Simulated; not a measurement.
# ZrGe2Ni2, a composed functional: a self-consistent calculation at fixed positions

Program: an electronic-structure code (development build), plane waves with its own PAW datasets. The cell is a known structure type with other elements put in, then strained and with its atoms displaced. It was generated, and needn't be a real material.

## Input

Lengths are in Å, energies in eV and positions fractional. Keys for the starting density, mixing and convergence are left out.

```yaml
crystal:
  lattice:
    - [-0.01162, 3.86, 0.000339]
    - [3.844462, -0.01162, 0.053508]
    - [1.84736, 1.923753, -4.940143]
  atoms:
    - { symbol: Zr, position: [0.038329, 0.957872, 0.992127] }
    - { symbol: Ge, position: [0.372296, 0.397233, 0.242683] }
    - { symbol: Ge, position: [0.524436, 0.6296, 0.764666] }
    - { symbol: Ni, position: [0.660069, 0.271623, 0.508199], spin: 2.0 }
    - { symbol: Ni, position: [0.271628, 0.715264, 0.482067], spin: -2.0 }
kpoints:
  mp_grid: { grid: [3, 3, 2], shift: [0, 0, 0] }
magnetization:
  spin_polarized: true
scf:
  occupations: { method: fermi_dirac }
hamiltonian:
  pseudopotentials: { kind: paw }
  xc: { preset: r2scan0, exx: 0.107 }
basis:
  ecutwfc: 500
```

## Result

The hybrid ran on the mesh above. Its free energy and density were then corrected to a 5×5×4 mesh, by adding the change that an r2SCAN run showed between the two meshes.

- Free energy: -24488.3252 eV per cell, -4897.6650 eV per atom (its zero depends on the PAW datasets)
- Valence electrons: 76
- k-points at the start of the run: 10
- Spin: collinear
- Total spin moment of the cell: about -0.1 μB

Electrons near each atom are the smooth valence density's integral over a sphere (radii in Å: Zr 1.40, Ge 1.40, Ni 1.38). The spheres may overlap, only waves up to 11 Å⁻¹ are summed, and the values aren't ionic charges. The spin moments are the program's own, from other spheres that don't overlap.

| Atom | Electrons | Spin moment, μB |
|---|---|---|
| Zr 1 | 9.98 | -0.03 |
| Ge 2 | 13.87 | 0.00 |
| Ge 3 | 13.78 | 0.00 |
| Ni 4 | 18.29 | -0.04 |
| Ni 5 | 18.46 | 0.00 |

Long-wave Fourier components of the smooth valence density, as its integral over the cell times exp(-iG·r), in electrons:

| h k l | d, Å | Re | Im |
|---|---|---|---|
| 0 0 1 | 4.966 | -21.6 | -0.58 |
| 0 1 0 | 3.618 | -14.2 | 3.03 |
| 1 0 0 | 3.598 | -21.0 | -9.97 |
| 1 0 1 | 3.597 | 4.04 | -2.79 |
| 0 1 1 | 3.551 | -0.89 | 4.37 |
| 1 -1 0 | 2.732 | -1.46 | 0.64 |
| 1 1 1 | 2.715 | -2.65 | -3.22 |
| 0 1 -1 | 2.543 | 17.7 | 0.38 |
| 1 0 -1 | 2.513 | 21.1 | 2.93 |
| 1 0 2 | 2.513 | 13.8 | 1.94 |
| 0 0 2 | 2.483 | 11.7 | 2.76 |
| 0 1 2 | 2.474 | 6.93 | -0.68 |
| 1 -1 1 | 2.413 | 22.4 | 1.33 |
| 1 1 0 | 2.403 | 33.1 | 7.54 |

This state isn't known to be the ground state.
